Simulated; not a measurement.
# IrCs2Cl6, PBE: a self-consistent calculation at fixed positions

Program: an electronic-structure code (development build), plane waves with its own PAW datasets. The cell is a known structure type with other elements put in, then strained and with its atoms displaced. It was generated, and needn't be a real material.

## Input

Lengths are in Å, energies in eV and positions fractional. Keys for the starting density, mixing and convergence are left out.

```yaml
crystal:
  lattice:
    - [-0.097474, 5.011223, 5.037158]
    - [4.879811, -0.110116, 5.0498]
    - [4.84219, 4.986244, -0.072495]
  atoms:
    - { symbol: Ir, position: [0.001486, 0.993372, 0.006475] }
    - { symbol: Cs, position: [0.235564, 0.258148, 0.241605] }
    - { symbol: Cs, position: [0.773502, 0.746055, 0.727125] }
    - { symbol: Cl, position: [0.775451, 0.22859, 0.225477] }
    - { symbol: Cl, position: [0.243541, 0.764726, 0.202729] }
    - { symbol: Cl, position: [0.239849, 0.734469, 0.777143] }
    - { symbol: Cl, position: [0.774882, 0.200434, 0.752943] }
    - { symbol: Cl, position: [0.229447, 0.199256, 0.797979] }
    - { symbol: Cl, position: [0.758338, 0.781593, 0.233262] }
kpoints:
  mp_grid: { grid: [3, 3, 3], shift: [0.5, 0.5, 0.0] }
magnetization:
  spin_polarized: false
scf:
  occupations: { method: fermi_dirac }
  lower_state_search: "off"
hamiltonian:
  pseudopotentials: { kind: paw }
  xc: pbe
basis:
  ecutwfc: 420
```

## Result

- Free energy: -29764.3376 eV per cell, -3307.1486 eV per atom (its zero depends on the PAW datasets)
- Energy extrapolated to zero smearing: -29764.2183 eV per cell
- Valence electrons: 77
- k-points at the start of the run: 14
- Spin: not polarised

Electrons near each atom are the smooth valence density's integral over a sphere (radii in Å: Ir 1.40, Cs 1.40, Cl 1.28). The spheres may overlap, only waves up to 11 Å⁻¹ are summed, and the values aren't ionic charges.

| Atom | Electrons |
|---|---|
| Ir 1 | 16.27 |
| Cs 2 | 6.70 |
| Cs 3 | 6.70 |
| Cl 4 | 6.31 |
| Cl 5 | 6.32 |
| Cl 6 | 6.23 |
| Cl 7 | 6.22 |
| Cl 8 | 6.35 |
| Cl 9 | 6.27 |

Long-wave Fourier components of the smooth valence density, as its integral over the cell times exp(-iG·r), in electrons:

| h k l | d, Å | Re | Im |
|---|---|---|---|
| 0 1 0 | 5.849 | 19.5 | 1.10 |
| 1 0 0 | 5.832 | 19.5 | -0.25 |
| 0 0 1 | 5.789 | 19.8 | -0.58 |
| 1 1 1 | 5.680 | 16.9 | 0.13 |
| 1 1 0 | 5.079 | 13.6 | 1.23 |
| 1 0 1 | 5.052 | 13.3 | -3.65 |
| 0 1 1 | 4.908 | 12.8 | 0.13 |
| 0 1 -1 | 3.613 | 12.1 | 0.10 |
| 1 -1 0 | 3.569 | 11.1 | 1.90 |
| 2 1 1 | 3.552 | 10.9 | -1.34 |
| 1 0 -1 | 3.551 | 11.0 | -3.09 |
| 1 2 1 | 3.508 | 10.9 | 1.20 |
| 1 1 2 | 3.473 | 11.1 | -3.27 |
| 1 -1 1 | 3.074 | 9.84 | -1.05 |

This state isn't known to be the ground state.
